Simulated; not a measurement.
# SnKF6, BLYP: a self-consistent calculation at fixed positions

Program: an electronic-structure code (development build), plane waves with its own PAW datasets. The cell is a known structure type with other elements put in, at an estimated volume. It was generated, and needn't be a real material.

## Input

Lengths are in Å, energies in eV and positions fractional. Keys for the starting density, mixing and convergence are left out.

```yaml
crystal:
  lattice:
    - [2.879281, 4.987052, 0.0]
    - [-2.879281, 4.987052, 0.0]
    - [0.0, -3.324701, 5.01559]
  atoms:
    - { symbol: Sn, position: [0.0, 0.0, 0.0] }
    - { symbol: K, position: [0.5, 0.5, 0.5] }
    - { symbol: F, position: [0.421, 0.809, 0.249] }
    - { symbol: F, position: [0.019, 0.421, 0.249] }
    - { symbol: F, position: [0.809, 0.019, 0.249] }
    - { symbol: F, position: [0.579, 0.191, 0.751] }
    - { symbol: F, position: [0.981, 0.579, 0.751] }
    - { symbol: F, position: [0.191, 0.981, 0.751] }
kpoints:
  mp_grid: { grid: [4, 4, 4], shift: [0.0, 0.0, 0.0] }
magnetization:
  spin_polarized: false
scf:
  occupations: { method: fermi_dirac }
  lower_state_search: "off"
hamiltonian:
  pseudopotentials: { kind: paw }
  xc: blyp
basis:
  ecutwfc: 420
```

## Result

- Free energy: -12448.8675 eV per cell, -1556.1084 eV per atom (its zero depends on the PAW datasets)
- Energy extrapolated to zero smearing: -12448.7155 eV per cell
- Valence electrons: 65
- k-points at the start of the run: 14
- Spin: not polarised

Electrons near each atom are the smooth valence density's integral over a sphere (radii in Å: Sn 1.40, K 1.40, F 0.96). The spheres may overlap, only waves up to 11 Å⁻¹ are summed, and the values aren't ionic charges.

| Atom | Electrons |
|---|---|
| Sn 1 | 11.92 |
| K 2 | 7.86 |
| F 3 | 6.56 |
| F 4 | 6.56 |
| F 5 | 6.56 |
| F 6 | 6.56 |
| F 7 | 6.56 |
| F 8 | 6.56 |

Long-wave Fourier components of the smooth valence density, as its integral over the cell times exp(-iG·r), in electrons:

| h k l | d, Å | Re | Im |
|---|---|---|---|
| 0 0 1 | 5.016 | 3.97 | 0.00 |
| 1 1 -1 | 4.734 | 9.72 | 0.00 |
| 0 1 0 | 4.734 | 9.72 | 0.00 |
| 1 0 0 | 4.734 | 9.72 | 0.00 |
| 0 1 -1 | 4.157 | 12.0 | 0.00 |
| 1 0 -1 | 4.157 | 12.0 | 0.00 |
| 1 1 0 | 4.157 | 12.0 | 0.00 |
| 0 1 1 | 3.003 | 16.8 | 0.00 |
| 1 0 1 | 3.003 | 16.8 | 0.00 |
| 1 1 -2 | 3.003 | 16.8 | 0.00 |
| 1 2 -1 | 2.879 | -1.53 | 0.00 |
| 2 1 -1 | 2.879 | -1.53 | 0.00 |
| 1 -1 0 | 2.879 | -1.53 | 0.00 |
| 0 1 -2 | 2.577 | -2.13 | 0.00 |

This state isn't known to be the ground state.
